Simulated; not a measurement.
# Sr2F2Os2P2, a composed functional: a self-consistent calculation at fixed positions

Program: an electronic-structure code (development build), plane waves with its own PAW datasets. The cell is a known structure type with other elements put in, at an estimated volume. It was generated, and needn't be a real material.

## Input

Lengths are in Å, energies in eV and positions fractional. Keys for the starting density, mixing and convergence are left out.

```yaml
crystal:
  lattice:
    - [3.990756, 0.0, 0.0]
    - [0.0, 3.990756, 0.0]
    - [0.0, 0.0, 8.920221]
  atoms:
    - { symbol: Sr, position: [0.25, 0.25, 0.3424] }
    - { symbol: Sr, position: [0.75, 0.75, 0.6576] }
    - { symbol: F, position: [0.25, 0.75, 0.5] }
    - { symbol: F, position: [0.75, 0.25, 0.5] }
    - { symbol: Os, position: [0.25, 0.75, 0.0] }
    - { symbol: Os, position: [0.75, 0.25, 0.0] }
    - { symbol: P, position: [0.75, 0.75, 0.1642] }
    - { symbol: P, position: [0.25, 0.25, 0.8358] }
kpoints:
  mp_grid: { grid: [5, 5, 2], shift: [0.5, 0.5, 0.0] }
magnetization:
  spin_polarized: false
scf:
  occupations: { method: fermi_dirac }
  lower_state_search: "off"
hamiltonian:
  pseudopotentials: { kind: paw }
  xc: { exchange: r2scan, correlation: pbe }
basis:
  ecutwfc: 500
```

## Result

- Free energy: -33048.5152 eV per cell, -4131.0644 eV per atom (its zero depends on the PAW datasets)
- Energy extrapolated to zero smearing: -33048.4768 eV per cell
- Valence electrons: 76
- k-points at the start of the run: 12
- Spin: not polarised

Electrons near each atom are the smooth valence density's integral over a sphere (radii in Å: Sr 1.40, F 0.96, Os 1.40, P 1.39). The spheres may overlap, only waves up to 11 Å⁻¹ are summed, and the values aren't ionic charges.

| Atom | Electrons |
|---|---|
| Sr 1 | 8.06 |
| Sr 2 | 8.06 |
| F 3 | 6.79 |
| F 4 | 6.79 |
| Os 5 | 14.94 |
| Os 6 | 14.94 |
| P 7 | 4.88 |
| P 8 | 4.88 |

Long-wave Fourier components of the smooth valence density, as its integral over the cell times exp(-iG·r), in electrons:

| h k l | d, Å | Re | Im |
|---|---|---|---|
| 0 0 1 | 8.920 | 11.0 | 0.00 |
| 0 0 2 | 4.460 | 28.8 | 0.00 |
| 0 1 1 | 3.643 | -5.14 | 0.00 |
| 0 1 -1 | 3.643 | 5.14 | 0.00 |
| 1 0 1 | 3.643 | -5.14 | 0.00 |
| 1 0 -1 | 3.643 | 5.14 | 0.00 |
| 0 1 2 | 2.974 | 11.4 | 0.00 |
| 0 1 -2 | 2.974 | -11.4 | 0.00 |
| 1 0 2 | 2.974 | 11.4 | 0.00 |
| 1 0 -2 | 2.974 | -11.4 | 0.00 |
| 0 0 3 | 2.973 | 12.4 | 0.00 |
| 1 1 0 | 2.822 | 16.0 | 0.00 |
| 1 -1 0 | 2.822 | -16.0 | 0.00 |
| 1 1 1 | 2.691 | 8.78 | 0.00 |

This state isn't known to be the ground state.
